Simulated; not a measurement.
# Pr2Pd2K2O6, a composed functional: a self-consistent calculation at fixed positions

Program: an electronic-structure code (development build), plane waves with its own PAW datasets. The cell is strained, with displaced atoms. It was generated, and needn't be a real material.

## Input

Lengths are in Å, energies in eV and positions fractional. Keys for the starting density, mixing and convergence are left out.

```yaml
crystal:
  lattice:
    - [-0.006911, 4.058986, 0.007139]
    - [6.845399, -2.041073, -0.014901]
    - [2.005055, -0.016234, -7.275657]
  atoms:
    - { symbol: Pr, position: [0.596026, 0.259999, 0.875338] }
    - { symbol: Pr, position: [0.326693, 0.670177, 0.111563] }
    - { symbol: Pd, position: [0.015133, 0.042119, 0.209799] }
    - { symbol: Pd, position: [0.986595, 0.996563, 0.800472] }
    - { symbol: K, position: [0.350443, 0.708023, 0.590953] }
    - { symbol: K, position: [0.595799, 0.292037, 0.411278] }
    - { symbol: O, position: [0.83652, 0.643299, 0.86928] }
    - { symbol: O, position: [0.135687, 0.315393, 0.155797] }
    - { symbol: O, position: [0.555994, 0.998557, 0.806389] }
    - { symbol: O, position: [0.515801, 0.022175, 0.211543] }
    - { symbol: O, position: [0.12948, 0.300185, 0.71482] }
    - { symbol: O, position: [0.895922, 0.711867, 0.271884] }
kpoints:
  mp_grid: { grid: [5, 3, 3], shift: [0.5, 0.0, 0.5] }
magnetization:
  spin_polarized: false
scf:
  occupations: { method: fermi_dirac }
  lower_state_search: "off"
hamiltonian:
  pseudopotentials: { kind: paw }
  xc: { exchange: { rpw86: 0.88, slater: 0.12 }, correlation: vwn5 }
basis:
  ecutwfc: 420
```

## Result

- Free energy: -34742.1142 eV per cell, -2895.1762 eV per atom (its zero depends on the PAW datasets)
- Energy extrapolated to zero smearing: -34741.7036 eV per cell
- Valence electrons: 116
- k-points at the start of the run: 23
- Spin: not polarised

Electrons near each atom are the smooth valence density's integral over a sphere (radii in Å: Pr 1.40, Pd 1.40, K 1.40, O 0.95). The spheres may overlap, only waves up to 11 Å⁻¹ are summed, and the values aren't ionic charges.

| Atom | Electrons |
|---|---|
| Pr 1 | 10.66 |
| Pr 2 | 10.35 |
| Pd 3 | 17.81 |
| Pd 4 | 17.92 |
| K 5 | 7.86 |
| K 6 | 7.90 |
| O 7 | 5.55 |
| O 8 | 5.74 |
| O 9 | 5.91 |
| O 10 | 5.68 |
| O 11 | 5.70 |
| O 12 | 5.64 |

Long-wave Fourier components of the smooth valence density, as its integral over the cell times exp(-iG·r), in electrons:

| h k l | d, Å | Re | Im |
|---|---|---|---|
| 0 0 1 | 7.272 | 20.6 | -0.39 |
| 0 1 0 | 6.593 | 24.6 | -6.52 |
| 0 1 1 | 5.701 | 10.9 | 0.70 |
| 0 1 -1 | 4.341 | 5.47 | -1.99 |
| 1 -1 0 | 3.882 | 11.8 | 3.05 |
| 1 0 0 | 3.877 | 12.7 | -1.84 |
| 0 0 2 | 3.636 | -35.7 | 2.08 |
| 0 1 2 | 3.619 | -18.4 | 9.86 |
| 1 -1 -1 | 3.548 | 4.88 | 1.98 |
| 1 0 1 | 3.533 | 1.84 | -1.20 |
| 0 2 1 | 3.359 | 1.61 | -5.45 |
| 1 0 -1 | 3.319 | 12.0 | 3.47 |
| 1 -1 1 | 3.313 | 5.33 | 0.64 |
| 0 2 0 | 3.296 | 0.80 | -12.1 |

This state isn't known to be the ground state.
